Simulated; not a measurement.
# O10V4Tb2, r2SCAN: a self-consistent calculation at fixed positions

Program: an electronic-structure code (development build), plane waves with its own PAW datasets. The cell is a known structure type with other elements put in, at an estimated volume. It was generated, and needn't be a real material.

## Input

Lengths are in Å, energies in eV and positions fractional. Keys for the starting density, mixing and convergence are left out.

```yaml
crystal:
  lattice:
    - [-11.828785, 0.0, 0.0]
    - [0.0, 0.0, 3.789698]
    - [0.0, 5.211071, 1.894849]
  atoms:
    - { symbol: O, position: [0.8731, 0.9536, 0.0928] }
    - { symbol: O, position: [0.1269, 0.0464, 0.9072] }
    - { symbol: O, position: [0.3731, 0.0464, 0.9072] }
    - { symbol: O, position: [0.6269, 0.9536, 0.0928] }
    - { symbol: V, position: [0.599, 0.794, 0.412] }
    - { symbol: V, position: [0.401, 0.206, 0.588] }
    - { symbol: V, position: [0.099, 0.206, 0.588] }
    - { symbol: V, position: [0.901, 0.794, 0.412] }
    - { symbol: O, position: [0.9271, 0.2374, 0.5252] }
    - { symbol: O, position: [0.0729, 0.7626, 0.4748] }
    - { symbol: O, position: [0.4271, 0.7626, 0.4748] }
    - { symbol: O, position: [0.5729, 0.2374, 0.5252] }
    - { symbol: Tb, position: [0.25, 0.891, 0.218] }
    - { symbol: Tb, position: [0.75, 0.109, 0.782] }
    - { symbol: O, position: [0.75, 0.7145, 0.571] }
    - { symbol: O, position: [0.25, 0.2855, 0.429] }
kpoints:
  mp_grid: { grid: [2, 5, 4], shift: [0.5, 0.5, 0.0] }
magnetization:
  spin_polarized: false
scf:
  occupations: { method: fermi_dirac }
  lower_state_search: standard
hamiltonian:
  pseudopotentials: { kind: paw }
  xc: r2scan
basis:
  ecutwfc: 500
```

## Result

- Free energy: -37273.9427 eV per cell, -2329.6214 eV per atom (its zero depends on the PAW datasets)
- Energy extrapolated to zero smearing: -37273.6673 eV per cell
- Valence electrons: 150
- k-points at the start of the run: 11
- Spin: not polarised

Electrons near each atom are the smooth valence density's integral over a sphere (radii in Å: O 0.95, V 1.40, Tb 1.40). The spheres may overlap, only waves up to 11 Å⁻¹ are summed, and the values aren't ionic charges.

| Atom | Electrons |
|---|---|
| O 1 | 5.74 |
| O 2 | 5.74 |
| O 3 | 5.74 |
| O 4 | 5.74 |
| V 5 | 13.22 |
| V 6 | 13.22 |
| V 7 | 13.22 |
| V 8 | 13.22 |
| O 9 | 5.74 |
| O 10 | 5.74 |
| O 11 | 5.74 |
| O 12 | 5.74 |
| Tb 13 | 17.09 |
| Tb 14 | 17.09 |
| O 15 | 5.84 |
| O 16 | 5.84 |

Long-wave Fourier components of the smooth valence density, as its integral over the cell times exp(-iG·r), in electrons:

| h k l | d, Å | Re | Im |
|---|---|---|---|
| 2 0 0 | 5.914 | -16.0 | 0.00 |
| 0 0 1 | 5.211 | -43.8 | 0.00 |
| 1 0 1 | 4.769 | -14.2 | 0.00 |
| 1 0 -1 | 4.769 | 14.2 | 0.00 |
| 2 0 1 | 3.910 | -19.2 | 0.00 |
| 2 0 -1 | 3.910 | -19.2 | 0.00 |
| 0 1 0 | 3.562 | 48.8 | 0.00 |
| 0 1 1 | 3.562 | 48.8 | 0.00 |
| 1 1 0 | 3.410 | -8.71 | 0.00 |
| 1 -1 0 | 3.410 | 8.71 | 0.00 |
| 1 1 1 | 3.410 | 8.71 | 0.00 |
| 1 -1 -1 | 3.410 | -8.71 | 0.00 |
| 3 0 1 | 3.144 | 49.0 | 0.00 |
| 3 0 -1 | 3.144 | -49.0 | 0.00 |

This state isn't known to be the ground state.
